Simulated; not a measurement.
# NdSi6, PBE: a self-consistent calculation at fixed positions

Program: an electronic-structure code (development build), plane waves with its own PAW datasets. The cell is a known structure type with other elements put in, then strained and with its atoms displaced. It was generated, and needn't be a real material.

## Input

Lengths are in Å, energies in eV and positions fractional. Keys for the starting density, mixing and convergence are left out.

```yaml
crystal:
  lattice:
    - [4.899594, -0.019883, 0.014225]
    - [-0.019883, 4.851904, -0.006128]
    - [0.014225, -0.006128, 4.891122]
  atoms:
    - { symbol: Nd, position: [0.962195, 0.012733, 0.963639] }
    - { symbol: Si, position: [0.222449, 0.504365, 0.496155] }
    - { symbol: Si, position: [0.476929, 0.192932, 0.517375] }
    - { symbol: Si, position: [0.81295, 0.495316, 0.51335] }
    - { symbol: Si, position: [0.544146, 0.742221, 0.50095] }
    - { symbol: Si, position: [0.566814, 0.515937, 0.193634] }
    - { symbol: Si, position: [0.585929, 0.520287, 0.811198] }
kpoints:
  mp_grid: { grid: [4, 4, 4], shift: [0.0, 0.0, 0.5] }
magnetization:
  spin_polarized: false
scf:
  occupations: { method: fermi_dirac }
  lower_state_search: "off"
hamiltonian:
  pseudopotentials: { kind: paw }
  xc: pbe
basis:
  ecutwfc: 420
```

## Result

- Free energy: -11124.3921 eV per cell, -1589.1989 eV per atom (its zero depends on the PAW datasets)
- Energy extrapolated to zero smearing: -11124.0529 eV per cell
- Valence electrons: 38
- k-points at the start of the run: 32
- Spin: not polarised

Electrons near each atom are the smooth valence density's integral over a sphere (radii in Å: Nd 1.40, Si 1.40). The spheres may overlap, only waves up to 11 Å⁻¹ are summed, and the values aren't ionic charges.

| Atom | Electrons |
|---|---|
| Nd 1 | 11.49 |
| Si 2 | 4.81 |
| Si 3 | 4.48 |
| Si 4 | 5.57 |
| Si 5 | 5.74 |
| Si 6 | 5.14 |
| Si 7 | 5.32 |

Long-wave Fourier components of the smooth valence density, as its integral over the cell times exp(-iG·r), in electrons:

| h k l | d, Å | Re | Im |
|---|---|---|---|
| 1 0 0 | 4.899 | 1.67 | 5.04 |
| 0 0 1 | 4.891 | 1.47 | 2.76 |
| 0 1 0 | 4.852 | 0.58 | -0.02 |
| 1 0 1 | 3.471 | 7.80 | 3.92 |
| 1 -1 0 | 3.462 | 9.66 | 1.33 |
| 1 0 -1 | 3.451 | 9.23 | 0.55 |
| 0 1 -1 | 3.449 | 8.82 | -2.35 |
| 0 1 1 | 3.440 | 9.32 | 1.08 |
| 1 1 0 | 3.433 | 8.25 | -0.79 |
| 1 -1 1 | 2.833 | 6.38 | 2.85 |
| 1 -1 -1 | 2.818 | 6.58 | 0.36 |
| 1 1 1 | 2.813 | 7.23 | 1.91 |
| 1 1 -1 | 2.807 | 7.35 | -0.47 |
| 2 0 0 | 2.450 | 5.16 | 1.29 |

This state isn't known to be the ground state.
